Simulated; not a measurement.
# SiCH6, LC-ωPBE: a self-consistent calculation at fixed positions

Program: an electronic-structure code (development build), plane waves with its own PAW datasets. The system is an isolated atom, molecule or cluster in a periodic box.

## Input

Lengths are in Å, energies in eV and positions fractional. Keys for the starting density, mixing and convergence are left out.

```yaml
crystal:
  lattice:
    - [12.584391, 0.0, 0.0]
    - [0.0, 12.544453, 0.0]
    - [0.0, 0.0, 11.635234]
  atoms:
    - { symbol: Si, position: [0.554572111, 0.456952997, 0.514979929], spin: 0.5 }
    - { symbol: C, position: [0.45487668, 0.563018299, 0.483707471], spin: 0.5 }
    - { symbol: H, position: [0.501406752, 0.362259672, 0.544192409], spin: 0.0 }
    - { symbol: H, position: [0.619969091, 0.490027747, 0.606789238], spin: 0.0 }
    - { symbol: H, position: [0.61508703, 0.439970098, 0.415314952], spin: 0.0 }
    - { symbol: H, position: [0.444853552, 0.572478461, 0.393210762], spin: 0.0 }
    - { symbol: H, position: [0.482113494, 0.637740328, 0.521950082], spin: 0.0 }
    - { symbol: H, position: [0.380030909, 0.541620164, 0.522017637], spin: 0.0 }
kpoints:
  mp_grid: { grid: [1, 1, 1], shift: [0, 0, 0] }
magnetization:
  spin_polarized: true
scf:
  occupations: { method: fermi_dirac, width: 0.0102 }
hamiltonian:
  pseudopotentials: { kind: paw }
  xc: lc_wpbe
basis:
  ecutwfc: 420
total_charge: 1
```

## Result

- Free energy: -975.9385 eV per cell, -121.9923 eV per atom (its zero depends on the PAW datasets)
- Energy extrapolated to zero smearing: -975.9385 eV per cell
- Valence electrons: 13
- k-points at the start of the run: 1
- Spin: collinear
- Total spin moment of the cell: about 1.0 μB

Electrons near each atom are the smooth valence density's integral over a sphere (radii in Å: Si 1.40, C 1.06, H 0.66). The spheres may overlap, only waves up to 11 Å⁻¹ are summed, and the values aren't ionic charges. The spin moments are the program's own, from other spheres that don't overlap.

| Atom | Electrons | Spin moment, μB |
|---|---|---|
| Si 1 | 4.21 | 0.02 |
| C 2 | 4.41 | 0.13 |
| H 3 | 0.76 | 0.02 |
| H 4 | 0.75 | 0.02 |
| H 5 | 0.75 | 0.03 |
| H 6 | 0.87 | 0.01 |
| H 7 | 0.83 | 0.01 |
| H 8 | 0.86 | 0.01 |

Long-wave Fourier components of the smooth valence density, as its integral over the cell times exp(-iG·r), in electrons:

| h k l | d, Å | Re | Im |
|---|---|---|---|
| 1 0 0 | 12.584 | -11.4 | 0.40 |
| 0 1 0 | 12.544 | -11.3 | 0.66 |
| 0 0 1 | 11.635 | -11.9 | 0.00 |
| 1 1 0 | 8.884 | 11.2 | -1.11 |
| 1 -1 0 | 8.884 | 8.66 | 0.24 |
| 1 0 1 | 8.543 | 10.1 | -0.14 |
| 1 0 -1 | 8.543 | 10.9 | -0.23 |
| 0 1 1 | 8.531 | 10.7 | -0.64 |
| 0 1 -1 | 8.531 | 9.95 | -0.71 |
| 1 1 1 | 7.061 | -10.2 | 0.67 |
| 1 1 -1 | 7.061 | -10.2 | 1.14 |
| 1 -1 1 | 7.061 | -7.17 | -0.40 |
| 1 -1 -1 | 7.061 | -8.67 | -0.52 |
| 2 0 0 | 6.292 | 7.63 | -0.20 |

This state isn't known to be the ground state.
